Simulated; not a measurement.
# K2F6RhNa, PBE: a self-consistent calculation at fixed positions

Program: an electronic-structure code (development build), plane waves with its own PAW datasets. The cell is strained, with displaced atoms. It was generated, and needn't be a real material.

## Input

Lengths are in Å, energies in eV and positions fractional. Keys for the starting density, mixing and convergence are left out.

```yaml
crystal:
  lattice:
    - [0.069175, 3.973257, 4.104409]
    - [4.193649, -0.052302, 4.225886]
    - [4.207954, 4.109039, -0.066607]
  atoms:
    - { symbol: K, position: [0.288774, 0.19993, 0.277927] }
    - { symbol: K, position: [0.735537, 0.728322, 0.771253] }
    - { symbol: F, position: [0.741314, 0.253429, 0.238173] }
    - { symbol: F, position: [0.213048, 0.773586, 0.239332] }
    - { symbol: F, position: [0.237694, 0.77011, 0.752623] }
    - { symbol: F, position: [0.766543, 0.267068, 0.7418] }
    - { symbol: F, position: [0.256591, 0.229187, 0.752083] }
    - { symbol: F, position: [0.761241, 0.732881, 0.237808] }
    - { symbol: Rh, position: [0.035683, 0.992543, 0.984499] }
    - { symbol: Na, position: [0.467936, 0.497509, 0.516269] }
kpoints:
  mp_grid: { grid: [4, 4, 4], shift: [0.0, 0.0, 0.0] }
magnetization:
  spin_polarized: false
scf:
  occupations: { method: fermi_dirac }
  lower_state_search: "off"
hamiltonian:
  pseudopotentials: { kind: paw }
  xc: pbe
basis:
  ecutwfc: 420
```

## Result

- Free energy: -15820.7703 eV per cell, -1582.0770 eV per atom (its zero depends on the PAW datasets)
- Energy extrapolated to zero smearing: -15820.7698 eV per cell
- Valence electrons: 86
- k-points at the start of the run: 36
- Spin: not polarised

Electrons near each atom are the smooth valence density's integral over a sphere (radii in Å: K 1.40, F 0.96, Rh 1.40, Na 1.40). The spheres may overlap, only waves up to 11 Å⁻¹ are summed, and the values aren't ionic charges.

| Atom | Electrons |
|---|---|
| K 1 | 7.84 |
| K 2 | 7.83 |
| F 3 | 6.68 |
| F 4 | 6.82 |
| F 5 | 6.75 |
| F 6 | 6.70 |
| F 7 | 6.74 |
| F 8 | 6.66 |
| Rh 9 | 16.85 |
| Na 10 | 8.78 |

Long-wave Fourier components of the smooth valence density, as its integral over the cell times exp(-iG·r), in electrons:

| h k l | d, Å | Re | Im |
|---|---|---|---|
| 0 0 1 | 4.868 | 6.98 | 2.16 |
| 0 1 0 | 4.843 | 8.25 | 0.66 |
| 1 1 1 | 4.763 | 10.2 | -1.89 |
| 1 0 0 | 4.657 | 5.89 | -4.02 |
| 1 1 0 | 4.195 | 19.8 | -4.29 |
| 0 1 1 | 4.165 | 19.9 | 1.91 |
| 1 0 1 | 4.064 | 20.6 | 1.33 |
| 0 1 -1 | 2.988 | 15.6 | 3.93 |
| 1 2 1 | 2.976 | 16.1 | -0.49 |
| 1 1 2 | 2.939 | 16.0 | -1.06 |
| 1 0 -1 | 2.936 | 14.9 | 0.06 |
| 1 -1 0 | 2.879 | 14.8 | -9.71 |
| 2 1 1 | 2.854 | 14.9 | -1.85 |
| 1 2 0 | 2.558 | 2.30 | -2.58 |

This state isn't known to be the ground state.
